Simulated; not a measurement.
# Rb3Br6Sc, PBE: a self-consistent calculation at fixed positions

Program: an electronic-structure code (development build), plane waves with its own PAW datasets. The cell is a known structure type with other elements put in, then strained and with its atoms displaced. It was generated, and needn't be a real material.

## Input

Lengths are in Å, energies in eV and positions fractional. Keys for the starting density, mixing and convergence are left out.

```yaml
crystal:
  lattice:
    - [-0.035451, 5.460521, 5.549287]
    - [5.389663, -0.041539, 5.555374]
    - [5.452366, 5.529311, -0.104241]
  atoms:
    - { symbol: Rb, position: [0.272412, 0.205802, 0.226907] }
    - { symbol: Rb, position: [0.709934, 0.735747, 0.821731] }
    - { symbol: Rb, position: [0.490951, 0.50101, 0.459397] }
    - { symbol: Br, position: [0.242319, 0.756709, 0.791899] }
    - { symbol: Br, position: [0.762734, 0.164834, 0.823206] }
    - { symbol: Br, position: [0.818351, 0.2945, 0.199578] }
    - { symbol: Br, position: [0.233394, 0.767044, 0.258843] }
    - { symbol: Br, position: [0.781156, 0.72633, 0.213489] }
    - { symbol: Br, position: [0.268346, 0.234172, 0.803905] }
    - { symbol: Sc, position: [0.997965, 0.016476, 0.978554] }
kpoints:
  mp_grid: { grid: [3, 3, 3], shift: [0.5, 0.5, 0.0] }
magnetization:
  spin_polarized: false
scf:
  occupations: { method: fermi_dirac }
  lower_state_search: "off"
hamiltonian:
  pseudopotentials: { kind: paw }
  xc: pbe
basis:
  ecutwfc: 420
```

## Result

- Free energy: -28650.6926 eV per cell, -2865.0693 eV per atom (its zero depends on the PAW datasets)
- Energy extrapolated to zero smearing: -28650.6926 eV per cell
- Valence electrons: 80
- k-points at the start of the run: 14
- Spin: not polarised

Electrons near each atom are the smooth valence density's integral over a sphere (radii in Å: Rb 1.40, Br 1.40, Sc 1.40). The spheres may overlap, only waves up to 11 Å⁻¹ are summed, and the values aren't ionic charges.

| Atom | Electrons |
|---|---|
| Rb 1 | 7.45 |
| Rb 2 | 7.45 |
| Rb 3 | 7.72 |
| Br 4 | 6.17 |
| Br 5 | 6.29 |
| Br 6 | 6.20 |
| Br 7 | 6.21 |
| Br 8 | 6.14 |
| Br 9 | 6.16 |
| Sc 10 | 9.79 |

Long-wave Fourier components of the smooth valence density, as its integral over the cell times exp(-iG·r), in electrons:

| h k l | d, Å | Re | Im |
|---|---|---|---|
| 0 0 1 | 6.462 | 15.3 | -2.09 |
| 0 1 0 | 6.365 | 5.22 | 0.43 |
| 1 0 0 | 6.357 | 3.47 | -1.10 |
| 1 1 1 | 6.303 | -4.67 | -1.62 |
| 1 1 0 | 5.603 | 11.7 | -4.54 |
| 1 0 1 | 5.515 | 13.0 | 3.22 |
| 0 1 1 | 5.438 | 13.5 | 3.25 |
| 0 1 -1 | 3.970 | 15.9 | -6.02 |
| 1 0 -1 | 3.937 | 15.3 | 4.66 |
| 2 1 1 | 3.892 | 14.0 | 2.18 |
| 1 1 2 | 3.881 | 12.9 | 7.43 |
| 1 2 1 | 3.868 | 15.0 | 8.95 |
| 1 -1 0 | 3.863 | 15.4 | -0.66 |
| 1 1 -1 | 3.401 | 3.03 | -2.25 |

This state isn't known to be the ground state.
